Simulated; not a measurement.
# Mn6Ge6Zr, PBE: a self-consistent calculation at fixed positions

Program: an electronic-structure code (development build), plane waves with its own PAW datasets. The cell is strained, with displaced atoms. It was generated, and needn't be a real material.

## Input

Lengths are in Å, energies in eV and positions fractional. Keys for the starting density, mixing and convergence are left out.

```yaml
crystal:
  lattice:
    - [2.597308, 4.462434, -0.011117]
    - [-2.603867, 4.466221, -0.011739]
    - [0.000979, -0.020797, 8.203339]
  atoms:
    - { symbol: Mn, position: [0.513382, 0.481138, 0.244671] }
    - { symbol: Mn, position: [0.500865, 0.008252, 0.249379] }
    - { symbol: Mn, position: [0.993879, 0.50903, 0.246067] }
    - { symbol: Mn, position: [0.998519, 0.509145, 0.750312] }
    - { symbol: Mn, position: [0.477646, 0.995906, 0.748634] }
    - { symbol: Mn, position: [0.488856, 0.495565, 0.730123] }
    - { symbol: Ge, position: [0.330845, 0.338974, 0.505177] }
    - { symbol: Ge, position: [0.652325, 0.685511, 0.501903] }
    - { symbol: Zr, position: [0.999514, 0.006874, 0.495866] }
    - { symbol: Ge, position: [0.028797, 0.964472, 0.153217] }
    - { symbol: Ge, position: [0.03784, 0.981413, 0.827575] }
    - { symbol: Ge, position: [0.303317, 0.344858, 0.998512] }
    - { symbol: Ge, position: [0.658298, 0.686631, 0.989722] }
kpoints:
  mp_grid: { grid: [4, 4, 3], shift: [0.0, 0.5, 0.0] }
magnetization:
  spin_polarized: false
scf:
  occupations: { method: fermi_dirac }
  lower_state_search: "off"
hamiltonian:
  pseudopotentials: { kind: paw }
  xc: pbe
basis:
  ecutwfc: 420
```

## Result

- Free energy: -53348.1578 eV per cell, -4103.7044 eV per atom (its zero depends on the PAW datasets)
- Energy extrapolated to zero smearing: -53347.7822 eV per cell
- Valence electrons: 186
- k-points at the start of the run: 24
- Spin: not polarised

Electrons near each atom are the smooth valence density's integral over a sphere (radii in Å: Mn 1.40, Ge 1.40, Zr 1.40). The spheres may overlap, only waves up to 11 Å⁻¹ are summed, and the values aren't ionic charges.

| Atom | Electrons |
|---|---|
| Mn 1 | 14.76 |
| Mn 2 | 14.78 |
| Mn 3 | 14.78 |
| Mn 4 | 14.86 |
| Mn 5 | 14.92 |
| Mn 6 | 14.89 |
| Ge 7 | 13.31 |
| Ge 8 | 13.27 |
| Zr 9 | 9.96 |
| Ge 10 | 13.03 |
| Ge 11 | 13.10 |
| Ge 12 | 13.12 |
| Ge 13 | 13.09 |

Long-wave Fourier components of the smooth valence density, as the integral over the cell of the density times exp(-iG·r), in electrons:

| h k l | d, Å | Re | Im |
|---|---|---|---|
| 0 0 1 | 8.203 | 1.96 | 2.02 |
| 0 1 0 | 4.497 | -15.5 | 4.73 |
| 1 0 0 | 4.491 | -16.3 | -7.59 |
| 1 1 0 | 4.464 | -18.6 | -0.12 |
| 0 0 2 | 4.102 | -30.3 | -4.87 |
| 0 1 -1 | 3.948 | 5.66 | 2.46 |
| 1 0 -1 | 3.943 | 2.82 | -2.65 |
| 0 1 1 | 3.939 | 2.54 | 2.65 |
| 1 0 1 | 3.936 | 11.5 | -2.88 |
| 1 1 -1 | 3.930 | -2.67 | -0.41 |
| 1 1 1 | 3.913 | 4.20 | -0.93 |
| 0 1 -2 | 3.035 | -0.02 | -2.34 |
| 1 0 -2 | 3.032 | 0.19 | -0.89 |
| 1 1 -2 | 3.028 | -5.49 | 3.20 |

This state isn't known to be the ground state. Spin polarisation was switched off, and a magnetic state may lie much lower.
